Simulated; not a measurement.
# YS2Rb, PBE: a self-consistent calculation at fixed positions

Program: an electronic-structure code (development build), plane waves with its own PAW datasets. The cell is a known structure type with other elements put in, then strained and with its atoms displaced. It was generated, and needn't be a real material.

## Input

Lengths are in Å, energies in eV and positions fractional. Keys for the starting density, mixing and convergence are left out.

```yaml
crystal:
  lattice:
    - [2.031433, 3.496155, -0.014837]
    - [-2.004541, 3.480629, -0.001347]
    - [-0.034312, -2.343151, 7.513283]
  atoms:
    - { symbol: "Y", position: [0.509491, 0.469404, 0.508119] }
    - { symbol: S, position: [0.217618, 0.23957, 0.659641] }
    - { symbol: S, position: [0.713068, 0.807279, 0.316094] }
    - { symbol: Rb, position: [0.020597, 0.032101, 0.009338] }
kpoints:
  mp_grid: { grid: [5, 5, 3], shift: [0.5, 0.0, 0.5] }
magnetization:
  spin_polarized: false
scf:
  occupations: { method: fermi_dirac }
  lower_state_search: "off"
hamiltonian:
  pseudopotentials: { kind: paw }
  xc: pbe
basis:
  ecutwfc: 420
```

## Result

- Free energy: -8926.9924 eV per cell, -2231.7481 eV per atom (its zero depends on the PAW datasets)
- Energy extrapolated to zero smearing: -8926.9924 eV per cell
- Valence electrons: 32
- k-points at the start of the run: 38
- Spin: not polarised

Electrons near each atom are the smooth valence density's integral over a sphere (radii in Å: Y 1.40, S 1.32, Rb 1.40). The spheres may overlap, only waves up to 11 Å⁻¹ are summed, and the values aren't ionic charges.

| Atom | Electrons |
|---|---|
| Y 1 | 9.03 |
| S 2 | 5.52 |
| S 3 | 5.44 |
| Rb 4 | 7.48 |

Long-wave Fourier components of the smooth valence density, as the integral over the cell of the density times exp(-iG·r), in electrons:

| h k l | d, Å | Re | Im |
|---|---|---|---|
| 0 0 1 | 7.508 | -6.88 | -0.40 |
| 0 0 2 | 3.754 | 7.62 | -1.91 |
| 1 0 0 | 3.459 | -1.26 | -0.29 |
| 1 1 -1 | 3.450 | 0.77 | -2.44 |
| 0 1 0 | 3.443 | 0.30 | -2.37 |
| 1 0 -1 | 3.354 | 5.05 | -1.21 |
| 1 1 0 | 3.328 | 4.01 | -1.18 |
| 0 1 -1 | 3.323 | 4.36 | 2.13 |
| 1 1 -2 | 2.971 | 12.9 | -0.02 |
| 0 1 1 | 2.966 | 13.2 | -0.61 |
| 1 0 1 | 2.965 | 13.8 | 0.07 |
| 1 0 -2 | 2.777 | 2.83 | 0.02 |
| 1 1 1 | 2.752 | 1.56 | -1.38 |
| 0 1 -2 | 2.750 | 2.14 | -2.68 |

This state isn't known to be the ground state.
